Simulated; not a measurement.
# Bi4S8, a composed functional: a self-consistent calculation at fixed positions

Program: an electronic-structure code (development build), plane waves with its own PAW datasets. The cell is a known structure type with other elements put in, at an estimated volume. It was generated, and needn't be a real material.

## Input

Lengths are in Å, energies in eV and positions fractional. Keys for the starting density, mixing and convergence are left out.

```yaml
crystal:
  lattice:
    - [0.0, 6.014332, 0.0]
    - [7.266319, -3.007166, 0.0]
    - [2.003978, 0.0, -6.227466]
  atoms:
    - { symbol: Bi, position: [0.5, 0.5, 0.0] }
    - { symbol: Bi, position: [0.0, 0.5, 0.5] }
    - { symbol: Bi, position: [0.268, 0.0, 0.75] }
    - { symbol: Bi, position: [0.732, 0.0, 0.25] }
    - { symbol: S, position: [0.2417, 0.3574, 0.348] }
    - { symbol: S, position: [0.8843, 0.6426, 0.152] }
    - { symbol: S, position: [0.7583, 0.6426, 0.652] }
    - { symbol: S, position: [0.1157, 0.3574, 0.848] }
    - { symbol: S, position: [0.5093, 0.1866, 0.027] }
    - { symbol: S, position: [0.3227, 0.8134, 0.473] }
    - { symbol: S, position: [0.4907, 0.8134, 0.973] }
    - { symbol: S, position: [0.6773, 0.1866, 0.527] }
kpoints:
  mp_grid: { grid: [3, 3, 3], shift: [0.0, 0.0, 0.0] }
magnetization:
  spin_polarized: false
scf:
  occupations: { method: fermi_dirac }
  lower_state_search: "off"
hamiltonian:
  pseudopotentials: { kind: paw }
  xc: { exchange: { rpw86: 0.77, pbe: 0.23 }, correlation: lyp }
basis:
  ecutwfc: 420
```

## Result

- Free energy: -57094.1126 eV per cell, -4757.8427 eV per atom (its zero depends on the PAW datasets)
- Energy extrapolated to zero smearing: -57094.0766 eV per cell
- Valence electrons: 108
- k-points at the start of the run: 10
- Spin: not polarised

Electrons near each atom are the smooth valence density's integral over a sphere (radii in Å: Bi 1.40, S 1.32). The spheres may overlap, only waves up to 11 Å⁻¹ are summed, and the values aren't ionic charges.

| Atom | Electrons |
|---|---|
| Bi 1 | 13.08 |
| Bi 2 | 13.08 |
| Bi 3 | 12.73 |
| Bi 4 | 12.73 |
| S 5 | 5.41 |
| S 6 | 5.41 |
| S 7 | 5.41 |
| S 8 | 5.41 |
| S 9 | 5.49 |
| S 10 | 5.49 |
| S 11 | 5.49 |
| S 12 | 5.49 |

Long-wave Fourier components of the smooth valence density, as its integral over the cell times exp(-iG·r), in electrons:

| h k l | d, Å | Re | Im |
|---|---|---|---|
| 0 1 0 | 6.917 | -4.93 | 0.00 |
| 1 0 0 | 5.516 | -8.72 | 0.00 |
| 1 -1 0 | 5.516 | -8.72 | 0.00 |
| 1 0 1 | 4.405 | -4.73 | 0.00 |
| 1 -1 -1 | 4.405 | 4.73 | 0.00 |
| 1 0 -1 | 3.899 | -36.9 | 0.00 |
| 1 -1 1 | 3.899 | 36.9 | 0.00 |
| 1 1 0 | 3.659 | -12.4 | 0.00 |
| 1 -2 0 | 3.659 | -12.4 | 0.00 |
| 1 1 1 | 3.555 | 33.3 | 0.00 |
| 1 -2 -1 | 3.555 | -33.3 | 0.00 |
| 0 2 0 | 3.458 | 23.7 | 0.00 |
| 0 1 2 | 3.234 | -21.7 | 0.00 |
| 0 0 2 | 3.114 | 6.78 | 0.00 |

This state isn't known to be the ground state.
